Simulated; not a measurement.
# Ta4Na4Te8, a composed functional: a self-consistent calculation at fixed positions

Program: an electronic-structure code (development build), plane waves with its own PAW datasets. The cell is a known structure type with other elements put in, at an estimated volume. It was generated, and needn't be a real material.

## Input

Lengths are in Å, energies in eV and positions fractional. Keys for the starting density, mixing and convergence are left out.

```yaml
crystal:
  lattice:
    - [8.29541, 0.0, 0.0]
    - [0.0, 7.580217, 0.0]
    - [0.0, 0.0, 6.537269]
  atoms:
    - { symbol: Ta, position: [0.7981, 0.5, 0.0] }
    - { symbol: Ta, position: [0.7019, 0.5, 0.5] }
    - { symbol: Ta, position: [0.2019, 0.5, 0.0] }
    - { symbol: Ta, position: [0.2981, 0.5, 0.5] }
    - { symbol: Na, position: [0.0, 0.3836, 0.6465] }
    - { symbol: Na, position: [0.5, 0.6164, 0.1465] }
    - { symbol: Na, position: [0.0, 0.6164, 0.3535] }
    - { symbol: Na, position: [0.5, 0.3836, 0.8535] }
    - { symbol: Te, position: [0.75, 0.1808, 0.75] }
    - { symbol: Te, position: [0.75, 0.8192, 0.25] }
    - { symbol: Te, position: [0.25, 0.8192, 0.25] }
    - { symbol: Te, position: [0.25, 0.1808, 0.75] }
    - { symbol: Te, position: [0.0, 0.7257, 0.7508] }
    - { symbol: Te, position: [0.5, 0.2743, 0.2508] }
    - { symbol: Te, position: [0.0, 0.2743, 0.2492] }
    - { symbol: Te, position: [0.5, 0.7257, 0.7492] }
kpoints:
  mp_grid: { grid: [2, 3, 3], shift: [0.0, 0.5, 0.0] }
magnetization:
  spin_polarized: false
scf:
  occupations: { method: fermi_dirac, width: 0.0932 }
  lower_state_search: "off"
hamiltonian:
  pseudopotentials: { kind: paw }
  xc:
    exchange: { pbe: { weight: 1.0, kappa: 0.685, mu: 0.2668 } }
    correlation: pbesol
basis:
  ecutwfc: 420
```

## Result

- Free energy: -102208.5203 eV per cell, -6388.0325 eV per atom (its zero depends on the PAW datasets)
- Energy extrapolated to zero smearing: -102208.3786 eV per cell
- Valence electrons: 216
- k-points at the start of the run: 8
- Spin: not polarised

Electrons near each atom are the smooth valence density's integral over a sphere (radii in Å: Ta 1.40, Na 1.40, Te 1.40). The spheres may overlap, only waves up to 11 Å⁻¹ are summed, and the values aren't ionic charges.

| Atom | Electrons |
|---|---|
| Ta 1 | 11.02 |
| Ta 2 | 11.02 |
| Ta 3 | 11.02 |
| Ta 4 | 11.02 |
| Na 5 | 8.95 |
| Na 6 | 8.95 |
| Na 7 | 8.95 |
| Na 8 | 8.95 |
| Te 9 | 14.18 |
| Te 10 | 14.18 |
| Te 11 | 14.18 |
| Te 12 | 14.18 |
| Te 13 | 14.16 |
| Te 14 | 14.16 |
| Te 15 | 14.16 |
| Te 16 | 14.16 |

Long-wave Fourier components of the smooth valence density, as its integral over the cell times exp(-iG·r), in electrons:

| h k l | d, Å | Re | Im |
|---|---|---|---|
| 0 1 0 | 7.580 | -55.2 | 0.00 |
| 1 0 1 | 5.135 | -6.81 | 0.00 |
| 1 0 -1 | 5.135 | -6.81 | 0.00 |
| 0 1 1 | 4.951 | 12.7 | 0.00 |
| 0 1 -1 | 4.951 | -12.7 | 0.00 |
| 1 1 1 | 4.251 | 2.75 | 0.00 |
| 1 1 -1 | 4.251 | 2.75 | 0.00 |
| 1 -1 1 | 4.251 | 2.75 | 0.00 |
| 1 -1 -1 | 4.251 | 2.75 | 0.00 |
| 2 0 0 | 4.148 | 0.89 | 0.00 |
| 0 2 0 | 3.790 | -35.7 | 0.00 |
| 2 1 0 | 3.639 | -20.2 | 0.00 |
| 2 -1 0 | 3.639 | -20.2 | 0.00 |
| 0 2 1 | 3.279 | 21.4 | 0.00 |

This state isn't known to be the ground state.
